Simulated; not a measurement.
# B2Ni2PSb, PBE: a self-consistent calculation at fixed positions

Program: an electronic-structure code (development build), plane waves with its own PAW datasets. The cell is a crystal's, with a point defect. It was generated, and needn't be a real material.

## Input

Lengths are in Å, energies in eV and positions fractional. Keys for the starting density, mixing and convergence are left out.

```yaml
crystal:
  lattice:
    - [-0.096464, 3.986331, 0.043505]
    - [3.992628, -0.096464, -0.058099]
    - [2.018155, 1.892462, -4.560237]
  atoms:
    - { symbol: B, position: [0.373723, 0.362117, 0.260873] }
    - { symbol: B, position: [0.635985, 0.638949, 0.736861] }
    - { symbol: Ni, position: [0.740589, 0.246394, 0.509087] }
    - { symbol: Ni, position: [0.262708, 0.759393, 0.487294] }
    - { symbol: P, position: [0.990291, 0.992411, 0.998328] }
    - { symbol: Sb, position: [0.535782, 0.152015, 0.954979] }
kpoints:
  mp_grid: { grid: [5, 5, 4], shift: [0.5, 0.0, 0.0] }
magnetization:
  spin_polarized: false
scf:
  occupations: { method: gaussian, width: 0.0562 }
  lower_state_search: "off"
hamiltonian:
  pseudopotentials: { kind: paw }
  xc: pbe
basis:
  ecutwfc: 420
```

## Result

- Free energy: -19218.3114 eV per cell, -3203.0519 eV per atom (its zero depends on the PAW datasets)
- Energy extrapolated to zero smearing: -19218.3081 eV per cell
- Valence electrons: 62
- k-points at the start of the run: 51
- Spin: not polarised

Electrons near each atom are the smooth valence density's integral over a sphere (radii in Å: B 1.15, Ni 1.38, P 1.39, Sb 1.40). The spheres may overlap, only waves up to 11 Å⁻¹ are summed, and the values aren't ionic charges.

| Atom | Electrons |
|---|---|
| B 1 | 2.78 |
| B 2 | 3.19 |
| Ni 3 | 18.06 |
| Ni 4 | 17.72 |
| P 5 | 5.33 |
| Sb 6 | 14.89 |

Long-wave Fourier components of the smooth valence density, as its integral over the cell times exp(-iG·r), in electrons:

| h k l | d, Å | Re | Im |
|---|---|---|---|
| 0 0 1 | 4.551 | -17.5 | 2.94 |
| 0 1 1 | 3.692 | 8.84 | -6.27 |
| 1 0 0 | 3.677 | -11.9 | 2.59 |
| 1 0 1 | 3.620 | -9.98 | -0.40 |
| 0 1 0 | 3.614 | 7.30 | -8.16 |
| 1 -1 0 | 2.888 | -28.9 | -6.03 |
| 1 1 1 | 2.753 | -27.4 | 7.08 |
| 1 -1 -1 | 2.480 | 18.6 | -3.34 |
| 0 1 2 | 2.449 | 6.84 | -2.78 |
| 1 0 -1 | 2.438 | -0.52 | 3.56 |
| 1 -1 1 | 2.399 | 20.9 | -5.61 |
| 1 0 2 | 2.389 | -2.76 | -2.36 |
| 0 1 -1 | 2.381 | 1.93 | -6.63 |
| 1 1 2 | 2.361 | 18.7 | 4.15 |

This state isn't known to be the ground state.
